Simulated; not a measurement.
# Cd4W2, PBE: a self-consistent calculation at fixed positions

Program: an electronic-structure code (development build), plane waves with its own PAW datasets. The cell is a known structure type with other elements put in, at an estimated volume. It was generated, and needn't be a real material.

## Input

Lengths are in Å, energies in eV and positions fractional. Keys for the starting density, mixing and convergence are left out.

```yaml
crystal:
  lattice:
    - [3.40056134, 0.0, 0.0]
    - [1.70028067, -5.99543822, 0.0]
    - [0.0, 0.0, -5.34350956]
  atoms:
    - { symbol: Cd, position: [0.4299, 0.1402, 0.8833] }
    - { symbol: Cd, position: [0.5701, 0.8598, 0.3833] }
    - { symbol: Cd, position: [0.298, 0.404, 0.1997] }
    - { symbol: Cd, position: [0.702, 0.596, 0.6997] }
    - { symbol: W, position: [0.09314, 0.81372, 0.0], spin: 1, spin_axis: [-0.33115, 0.42881, 0.84051] }
    - { symbol: W, position: [0.90686, 0.18628, 0.5], spin: 1, spin_axis: [0.87871, -0.19167, 0.43718] }
kpoints:
  mp_grid: { grid: [6, 3, 4], shift: [0.0, 0.5, 0.0] }
magnetization:
  noncollinear: true
  spin_orbit: false
scf:
  occupations: { method: fermi_dirac }
hamiltonian:
  pseudopotentials: { kind: paw }
  xc: pbe
basis:
  ecutwfc: 420
```

## Result

- Free energy: -53776.9394 eV per cell, -8962.8232 eV per atom (its zero depends on the PAW datasets)
- Energy extrapolated to zero smearing: -53776.8376 eV per cell
- Valence electrons: 108
- k-points at the start of the run: 30
- Spin: spinor wavefunctions, with every site's spin moment under 0.01 μB

Electrons near each atom are the smooth valence density's integral over a sphere (radii in Å: Cd 1.40, W 1.40). The spheres may overlap, only waves up to 11 Å⁻¹ are summed, and the values aren't ionic charges.

| Atom | Electrons |
|---|---|
| Cd 1 | 19.30 |
| Cd 2 | 19.30 |
| Cd 3 | 19.18 |
| Cd 4 | 19.18 |
| W 5 | 12.45 |
| W 6 | 12.45 |

Long-wave Fourier components of the smooth valence density, as its integral over the cell times exp(-iG·r), in electrons:

| h k l | d, Å | Re | Im |
|---|---|---|---|
| 0 1 0 | 5.995 | 2.50 | 0.00 |
| 0 1 1 | 3.989 | -0.69 | -5.95 |
| 0 1 -1 | 3.989 | 0.69 | -5.95 |
| 1 0 0 | 3.272 | -20.8 | 0.00 |
| 1 1 0 | 3.272 | -20.7 | 0.00 |
| 0 2 0 | 2.998 | -5.71 | 0.00 |
| 1 0 1 | 2.790 | -15.9 | -23.0 |
| 1 0 -1 | 2.790 | 15.9 | -23.0 |
| 1 1 1 | 2.790 | 15.9 | 23.0 |
| 1 1 -1 | 2.790 | -15.9 | 23.0 |
| 0 0 2 | 2.672 | -4.61 | 9.90 |
| 0 2 1 | 2.614 | 37.4 | -1.85 |
| 0 2 -1 | 2.614 | -37.4 | -1.85 |
| 1 2 0 | 2.590 | 10.8 | 0.00 |

This state isn't known to be the ground state.
